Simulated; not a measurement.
# Ce2Si2Co2, r2SCAN: a self-consistent calculation at fixed positions

Program: an electronic-structure code (development build), plane waves with its own PAW datasets. The cell is a known structure type with other elements put in, then strained and with its atoms displaced. It was generated, and needn't be a real material.

## Input

Lengths are in Å, energies in eV and positions fractional. Keys for the starting density, mixing and convergence are left out.

```yaml
crystal:
  lattice:
    - [4.098297, -0.012546, -0.018132]
    - [-0.012546, 4.06822, -0.029156]
    - [-0.030269, -0.048673, 6.813031]
  atoms:
    - { symbol: Ce, position: [0.289299, 0.274144, 0.686125] }
    - { symbol: Ce, position: [0.725787, 0.729142, 0.328644] }
    - { symbol: Si, position: [0.200274, 0.209316, 0.182686] }
    - { symbol: Si, position: [0.758738, 0.81221, 0.833146] }
    - { symbol: Co, position: [0.739853, 0.270524, 0.951674] }
    - { symbol: Co, position: [0.297603, 0.794367, 0.978319] }
kpoints:
  mp_grid: { grid: [5, 5, 3], shift: [0.0, 0.0, 0.0] }
magnetization:
  spin_polarized: false
scf:
  occupations: { method: fermi_dirac }
  lower_state_search: standard
hamiltonian:
  pseudopotentials: { kind: paw }
  xc: r2scan
basis:
  ecutwfc: 500
```

## Result

- Free energy: -24722.6582 eV per cell, -4120.4430 eV per atom (its zero depends on the PAW datasets)
- Energy extrapolated to zero smearing: -24722.4620 eV per cell
- Valence electrons: 66
- k-points at the start of the run: 38
- Spin: not polarised

Electrons near each atom are the smooth valence density's integral over a sphere (radii in Å: Ce 1.40, Si 1.40, Co 1.39). The spheres may overlap, only waves up to 11 Å⁻¹ are summed, and the values aren't ionic charges.

| Atom | Electrons |
|---|---|
| Ce 1 | 9.46 |
| Ce 2 | 9.31 |
| Si 3 | 3.48 |
| Si 4 | 4.16 |
| Co 5 | 17.21 |
| Co 6 | 17.14 |

Long-wave Fourier components of the smooth valence density, as its integral over the cell times exp(-iG·r), in electrons:

| h k l | d, Å | Re | Im |
|---|---|---|---|
| 0 0 1 | 6.812 | 25.6 | 7.21 |
| 1 0 0 | 4.098 | -7.18 | 0.82 |
| 0 1 0 | 4.068 | 1.55 | -0.56 |
| 1 0 -1 | 3.526 | -8.71 | 1.51 |
| 0 1 -1 | 3.515 | -6.62 | -0.31 |
| 1 0 1 | 3.498 | 1.34 | -2.00 |
| 0 1 1 | 3.471 | 12.9 | -0.26 |
| 0 0 2 | 3.406 | 14.9 | 12.2 |
| 1 -1 0 | 2.896 | -14.3 | -2.00 |
| 1 1 0 | 2.878 | 13.2 | -7.24 |
| 1 -1 1 | 2.669 | -24.5 | -6.70 |
| 1 1 -1 | 2.667 | 25.2 | -12.1 |
| 1 -1 -1 | 2.662 | -26.2 | 3.32 |
| 1 1 1 | 2.636 | 21.7 | -2.40 |

This state isn't known to be the ground state.
